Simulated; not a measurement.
# TiS, r2SCAN +U: a self-consistent calculation at fixed positions

Program: an electronic-structure code (development build), plane waves with its own PAW datasets. The cell is a known structure type with other elements put in, at an estimated volume. It was generated, and needn't be a real material.

## Input

Lengths are in Å, energies in eV and positions fractional. Keys for the starting density, mixing and convergence are left out.

```yaml
crystal:
  lattice:
    - [0.0, 2.526737, 2.526737]
    - [2.526737, 0.0, 2.526737]
    - [2.526737, 2.526737, 0.0]
  atoms:
    - { symbol: Ti, position: [0.0, 0.0, 0.0] }
    - { symbol: S, position: [0.5, 0.5, 0.5] }
kpoints:
  mp_grid: { grid: [6, 6, 6], shift: [0.0, 0.0, 0.0] }
magnetization:
  spin_polarized: false
scf:
  occupations: { method: fermi_dirac }
  lower_state_search: "off"
hamiltonian:
  pseudopotentials: { kind: paw }
  xc: r2scan
  hubbard:
    projectors: all-electron-ortho-atomic
    sites: [{ species: Ti, l: d, u_eff: 6.15 }]
basis:
  ecutwfc: 500
```

## Result

- Free energy: -3406.8122 eV per cell, -1703.4061 eV per atom (its zero depends on the PAW datasets)
- Energy extrapolated to zero smearing: -3406.7691 eV per cell
- Valence electrons: 18
- k-points at the start of the run: 16
- Spin: not polarised

Electrons near each atom are the smooth valence density's integral over a sphere (radii in Å: Ti 1.40, S 1.32). The spheres may overlap, only waves up to 11 Å⁻¹ are summed, and the values aren't ionic charges.

| Atom | Electrons |
|---|---|
| Ti 1 | 10.80 |
| S 2 | 5.71 |

Eigenvalues of the Hubbard occupation matrices (for one spin):

- Ti 1 3d: 0.15 0.15 0.36 0.36 0.36

Long-wave Fourier components of the smooth valence density, as the integral over the cell of the density times exp(-iG·r), in electrons:

| h k l | d, Å | Re | Im |
|---|---|---|---|
| 0 0 1 | 2.918 | 4.50 | 0.00 |
| 0 1 0 | 2.918 | 4.50 | 0.00 |
| 1 0 0 | 2.918 | 4.50 | 0.00 |
| 1 1 1 | 2.918 | 4.50 | 0.00 |
| 0 1 1 | 2.527 | 8.07 | 0.00 |
| 1 0 1 | 2.527 | 8.07 | 0.00 |
| 1 1 0 | 2.527 | 8.07 | 0.00 |
| 0 1 -1 | 1.787 | 4.53 | 0.00 |
| 1 0 -1 | 1.787 | 4.53 | 0.00 |
| 1 1 2 | 1.787 | 4.53 | 0.00 |
| 1 2 1 | 1.787 | 4.53 | 0.00 |
| 1 -1 0 | 1.787 | 4.53 | 0.00 |
| 2 1 1 | 1.787 | 4.53 | 0.00 |
| 0 1 2 | 1.524 | 3.16 | 0.00 |

A later search on this cell and these settings reached a state 814 meV per atom lower, so the state above isn't the ground state.
